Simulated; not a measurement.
# Cd2Ag2F8, r2SCAN: a self-consistent calculation at fixed positions

Program: an electronic-structure code (development build), plane waves with its own PAW datasets. The cell is a known structure type with other elements put in, at an estimated volume. It was generated, and needn't be a real material.

## Input

Lengths are in Å, energies in eV and positions fractional. Keys for the starting density, mixing and convergence are left out.

```yaml
crystal:
  lattice:
    - [0.0, 5.454247, 0.0]
    - [5.454247, 0.0, 0.0]
    - [2.727124, 2.727124, -5.282266]
  atoms:
    - { symbol: Cd, position: [0.25, 0.25, 0.5] }
    - { symbol: Cd, position: [0.75, 0.75, 0.5] }
    - { symbol: Ag, position: [0.5, 0.0, 0.0] }
    - { symbol: Ag, position: [0.0, 0.5, 0.0] }
    - { symbol: F, position: [0.8101, 0.3101, 0.746] }
    - { symbol: F, position: [0.3101, 0.4439, 0.746] }
    - { symbol: F, position: [0.4439, 0.9439, 0.746] }
    - { symbol: F, position: [0.9439, 0.8101, 0.746] }
    - { symbol: F, position: [0.6899, 0.5561, 0.254] }
    - { symbol: F, position: [0.1899, 0.6899, 0.254] }
    - { symbol: F, position: [0.0561, 0.1899, 0.254] }
    - { symbol: F, position: [0.5561, 0.0561, 0.254] }
kpoints:
  mp_grid: { grid: [4, 4, 4], shift: [0.0, 0.0, 0.0] }
magnetization:
  spin_polarized: false
scf:
  occupations: { method: fermi_dirac }
  lower_state_search: "off"
hamiltonian:
  pseudopotentials: { kind: paw }
  xc: r2scan
basis:
  ecutwfc: 500
```

## Result

- Free energy: -38220.3087 eV per cell, -3185.0257 eV per atom (its zero depends on the PAW datasets)
- Energy extrapolated to zero smearing: -38220.1960 eV per cell
- Valence electrons: 134
- k-points at the start of the run: 13
- Spin: not polarised

Electrons near each atom are the smooth valence density's integral over a sphere (radii in Å: Cd 1.40, Ag 1.40, F 0.96). The spheres may overlap, only waves up to 11 Å⁻¹ are summed, and the values aren't ionic charges.

| Atom | Electrons |
|---|---|
| Cd 1 | 18.40 |
| Cd 2 | 18.40 |
| Ag 3 | 18.56 |
| Ag 4 | 18.56 |
| F 5 | 6.75 |
| F 6 | 6.75 |
| F 7 | 6.75 |
| F 8 | 6.75 |
| F 9 | 6.75 |
| F 10 | 6.75 |
| F 11 | 6.75 |
| F 12 | 6.75 |

Long-wave Fourier components of the smooth valence density, as its integral over the cell times exp(-iG·r), in electrons:

| h k l | d, Å | Re | Im |
|---|---|---|---|
| 0 0 1 | 5.282 | -3.02 | 0.00 |
| 1 1 1 | 3.857 | -6.48 | 0.00 |
| 1 -1 0 | 3.857 | -6.48 | 0.00 |
| 1 1 0 | 3.115 | -53.0 | 0.00 |
| 1 1 2 | 3.115 | -53.0 | 0.00 |
| 1 -1 1 | 3.115 | -53.0 | 0.00 |
| 1 -1 -1 | 3.115 | -53.0 | 0.00 |
| 0 2 1 | 2.727 | 20.7 | 0.00 |
| 2 0 1 | 2.727 | 20.7 | 0.00 |
| 0 0 2 | 2.641 | 6.77 | 0.00 |
| 0 2 0 | 2.423 | -1.34 | 0.00 |
| 0 2 2 | 2.423 | -1.34 | 0.00 |
| 2 0 0 | 2.423 | -1.34 | 0.00 |
| 2 0 2 | 2.423 | -1.34 | 0.00 |

This state isn't known to be the ground state.
